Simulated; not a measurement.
# Nb2Co2Li2, PBE with spin-orbit coupling: a self-consistent calculation at fixed positions

Program: an electronic-structure code (development build), plane waves with its own PAW datasets. The cell is a known structure type with other elements put in, at an estimated volume. It was generated, and needn't be a real material.

## Input

Lengths are in Å, energies in eV and positions fractional. Keys for the starting density, mixing and convergence are left out.

```yaml
crystal:
  lattice:
    - [3.57682221, 0.0, 0.0]
    - [0.0, 3.57682221, 0.0]
    - [0.0, 0.0, 5.99500732]
  atoms:
    - { symbol: Nb, position: [0.25, 0.25, 0.23626], spin: 1, spin_axis: [0.0, 0.0, 1.0] }
    - { symbol: Nb, position: [0.75, 0.75, 0.76374], spin: 1, spin_axis: [0.0, 0.0, 1.0] }
    - { symbol: Co, position: [0.75, 0.25, 0.0], spin: 3, spin_axis: [0.0, 0.0, 1.0] }
    - { symbol: Co, position: [0.25, 0.75, 0.0], spin: 3, spin_axis: [0.0, 0.0, 1.0] }
    - { symbol: Li, position: [0.25, 0.25, 0.655] }
    - { symbol: Li, position: [0.75, 0.75, 0.345] }
kpoints:
  mp_grid: { grid: [5, 5, 3], shift: [0.5, 0.5, 0.0] }
magnetization:
  noncollinear: true
  spin_orbit: true
scf:
  occupations: { method: fermi_dirac }
hamiltonian:
  pseudopotentials: { kind: paw_fr }
  xc: pbe
basis:
  ecutwfc: 420
```

## Result

- Free energy: -19764.7508 eV per cell, -3294.1251 eV per atom (its zero depends on the PAW datasets)
- Energy extrapolated to zero smearing: -19764.6760 eV per cell
- Valence electrons: 66
- k-points at the start of the run: 12
- Spin: spinor wavefunctions, with every site's spin moment under 0.01 μB

Electrons near each atom are the smooth valence density's integral over a sphere (radii in Å: Nb 1.40, Co 1.39, Li 1.40). The spheres may overlap, only waves up to 11 Å⁻¹ are summed, and the values aren't ionic charges.

| Atom | Electrons |
|---|---|
| Nb 1 | 11.88 |
| Nb 2 | 11.88 |
| Co 3 | 17.83 |
| Co 4 | 17.83 |
| Li 5 | 3.31 |
| Li 6 | 3.31 |

Long-wave Fourier components of the smooth valence density, as its integral over the cell times exp(-iG·r), in electrons:

| h k l | d, Å | Re | Im |
|---|---|---|---|
| 0 0 1 | 5.995 | 30.3 | 0.00 |
| 0 1 1 | 3.072 | -10.7 | 0.00 |
| 0 1 -1 | 3.072 | 10.7 | 0.00 |
| 1 0 1 | 3.072 | -10.7 | 0.00 |
| 1 0 -1 | 3.072 | 10.7 | 0.00 |
| 0 0 2 | 2.998 | 10.5 | 0.00 |
| 1 1 0 | 2.529 | 8.64 | 0.00 |
| 1 -1 0 | 2.529 | -8.64 | 0.00 |
| 1 1 1 | 2.330 | 22.4 | 0.00 |
| 1 1 -1 | 2.330 | 22.4 | 0.00 |
| 1 -1 1 | 2.330 | -22.4 | 0.00 |
| 1 -1 -1 | 2.330 | -22.4 | 0.00 |
| 0 1 2 | 2.297 | -4.74 | 0.00 |
| 0 1 -2 | 2.297 | 4.74 | 0.00 |

This state isn't known to be the ground state.
